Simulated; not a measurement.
# Pr2Ti2S2F5, a composed functional: a self-consistent calculation at fixed positions

Program: an electronic-structure code (development build), plane waves with its own PAW datasets. The cell is disordered. It was generated, and needn't be a real material.

## Input

Lengths are in Å, energies in eV and positions fractional. Keys for the starting density, mixing and convergence are left out.

```yaml
crystal:
  lattice:
    - [6.057495, 1.112049, -0.104339]
    - [0.195598, 5.845501, 0.363896]
    - [0.237743, -0.048381, 5.434871]
  atoms:
    - { symbol: Pr, position: [0.955506, 0.125188, 0.424243] }
    - { symbol: Pr, position: [0.05201, 0.711857, 0.944315] }
    - { symbol: Ti, position: [0.541728, 0.498735, 0.680454] }
    - { symbol: Ti, position: [0.303482, 0.156112, 0.954412] }
    - { symbol: S, position: [0.886604, 0.639225, 0.45276] }
    - { symbol: S, position: [0.408327, 0.833005, 0.325791] }
    - { symbol: F, position: [0.914757, 0.318094, 0.880531] }
    - { symbol: F, position: [0.540771, 0.777944, 0.982898] }
    - { symbol: F, position: [0.183518, 0.427058, 0.579237] }
    - { symbol: F, position: [0.296951, 0.414124, 0.285727] }
    - { symbol: F, position: [0.675122, 0.005088, 0.831122] }
kpoints:
  mp_grid: { grid: [3, 3, 4], shift: [0.5, 0.5, 0.0] }
magnetization:
  spin_polarized: false
scf:
  occupations: { method: fermi_dirac }
  lower_state_search: "off"
hamiltonian:
  pseudopotentials: { kind: paw }
  xc: { exchange: { pbe: 0.71, rpbe: 0.29 }, correlation: pbesol }
basis:
  ecutwfc: 420
```

## Result

- Free energy: -24770.7133 eV per cell, -2251.8830 eV per atom (its zero depends on the PAW datasets)
- Energy extrapolated to zero smearing: -24770.2147 eV per cell
- Valence electrons: 97
- k-points at the start of the run: 19
- Spin: not polarised

Electrons near each atom are the smooth valence density's integral over a sphere (radii in Å: Pr 1.40, Ti 1.40, S 1.32, F 0.96). The spheres may overlap, only waves up to 11 Å⁻¹ are summed, and the values aren't ionic charges.

| Atom | Electrons |
|---|---|
| Pr 1 | 10.38 |
| Pr 2 | 10.37 |
| Ti 3 | 10.49 |
| Ti 4 | 10.55 |
| S 5 | 5.38 |
| S 6 | 5.25 |
| F 7 | 6.66 |
| F 8 | 6.70 |
| F 9 | 6.73 |
| F 10 | 6.68 |
| F 11 | 6.68 |

Long-wave Fourier components of the smooth valence density, as its integral over the cell times exp(-iG·r), in electrons:

| h k l | d, Å | Re | Im |
|---|---|---|---|
| 1 0 0 | 6.019 | 2.67 | -8.47 |
| 0 1 0 | 5.720 | -6.99 | -3.85 |
| 0 0 1 | 5.432 | 6.31 | 12.7 |
| 1 1 0 | 4.667 | -6.65 | 0.04 |
| 1 0 1 | 4.059 | -14.6 | -6.01 |
| 0 1 1 | 4.042 | 13.7 | 1.09 |
| 1 0 -1 | 4.006 | 3.79 | 1.89 |
| 0 1 -1 | 3.843 | 8.82 | 9.38 |
| 1 -1 0 | 3.768 | 7.13 | 13.7 |
| 1 1 1 | 3.634 | -12.3 | -1.40 |
| 1 1 -1 | 3.453 | -10.7 | -2.60 |
| 1 -1 -1 | 3.133 | -10.1 | -5.69 |
| 1 -1 1 | 3.061 | -6.68 | -9.15 |
| 2 0 0 | 3.010 | 7.07 | 2.25 |

This state isn't known to be the ground state.
